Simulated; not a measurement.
# Ag4Cl4F8, a composed functional: a self-consistent calculation at fixed positions

Program: an electronic-structure code (development build), plane waves with its own PAW datasets. The cell is a known structure type with other elements put in, at an estimated volume. It was generated, and needn't be a real material.

## Input

Lengths are in Å, energies in eV and positions fractional. Keys for the starting density, mixing and convergence are left out.

```yaml
crystal:
  lattice:
    - [6.224347, 0.0, 0.0]
    - [0.0, 6.843359, 0.0]
    - [0.0, 0.0, 6.272704]
  atoms:
    - { symbol: Ag, position: [0.0, 0.11313, 0.25] }
    - { symbol: Ag, position: [0.5, 0.88687, 0.25] }
    - { symbol: Ag, position: [0.0, 0.88687, 0.75] }
    - { symbol: Ag, position: [0.5, 0.11313, 0.75] }
    - { symbol: Cl, position: [0.0, 0.6324, 0.25] }
    - { symbol: Cl, position: [0.5, 0.3676, 0.25] }
    - { symbol: Cl, position: [0.0, 0.3676, 0.75] }
    - { symbol: Cl, position: [0.5, 0.6324, 0.75] }
    - { symbol: F, position: [0.3509, 0.2274, 0.1056] }
    - { symbol: F, position: [0.1491, 0.7726, 0.1056] }
    - { symbol: F, position: [0.8509, 0.7726, 0.3944] }
    - { symbol: F, position: [0.6491, 0.2274, 0.3944] }
    - { symbol: F, position: [0.6491, 0.7726, 0.8944] }
    - { symbol: F, position: [0.8509, 0.2274, 0.8944] }
    - { symbol: F, position: [0.1491, 0.2274, 0.6056] }
    - { symbol: F, position: [0.3509, 0.7726, 0.6056] }
kpoints:
  mp_grid: { grid: [3, 3, 3], shift: [0.0, 0.0, 0.5] }
magnetization:
  spin_polarized: false
scf:
  occupations: { method: fermi_dirac }
  lower_state_search: "off"
hamiltonian:
  pseudopotentials: { kind: paw }
  xc: { exchange: { b88: 0.51, rpw86: 0.49 }, correlation: vwn5 }
basis:
  ecutwfc: 420
```

## Result

- Free energy: -41676.1993 eV per cell, -2604.7625 eV per atom (its zero depends on the PAW datasets)
- Energy extrapolated to zero smearing: -41676.0122 eV per cell
- Valence electrons: 160
- k-points at the start of the run: 8
- Spin: not polarised

Electrons near each atom are the smooth valence density's integral over a sphere (radii in Å: Ag 1.40, Cl 1.28, F 0.96). The spheres may overlap, only waves up to 11 Å⁻¹ are summed, and the values aren't ionic charges.

| Atom | Electrons |
|---|---|
| Ag 1 | 17.82 |
| Ag 2 | 17.82 |
| Ag 3 | 17.82 |
| Ag 4 | 17.82 |
| Cl 5 | 7.21 |
| Cl 6 | 7.21 |
| Cl 7 | 7.21 |
| Cl 8 | 7.21 |
| F 9 | 6.81 |
| F 10 | 6.81 |
| F 11 | 6.81 |
| F 12 | 6.81 |
| F 13 | 6.81 |
| F 14 | 6.81 |
| F 15 | 6.81 |
| F 16 | 6.81 |

Long-wave Fourier components of the smooth valence density, as its integral over the cell times exp(-iG·r), in electrons:

| h k l | d, Å | Re | Im |
|---|---|---|---|
| 0 1 0 | 6.843 | 43.8 | 0.00 |
| 1 1 1 | 3.712 | -8.10 | 0.00 |
| 1 1 -1 | 3.712 | 8.10 | 0.00 |
| 1 -1 1 | 3.712 | 8.10 | 0.00 |
| 1 -1 -1 | 3.712 | -8.10 | 0.00 |
| 0 2 0 | 3.422 | -36.7 | 0.00 |
| 0 0 2 | 3.136 | -55.7 | 0.00 |
| 2 0 0 | 3.112 | 52.8 | 0.00 |
| 0 1 2 | 2.851 | -27.1 | 0.00 |
| 0 1 -2 | 2.851 | -27.1 | 0.00 |
| 2 1 0 | 2.833 | 26.7 | 0.00 |
| 2 -1 0 | 2.833 | 26.7 | 0.00 |
| 1 0 2 | 2.801 | -31.9 | 0.00 |
| 1 0 -2 | 2.801 | 31.9 | 0.00 |

This state isn't known to be the ground state.
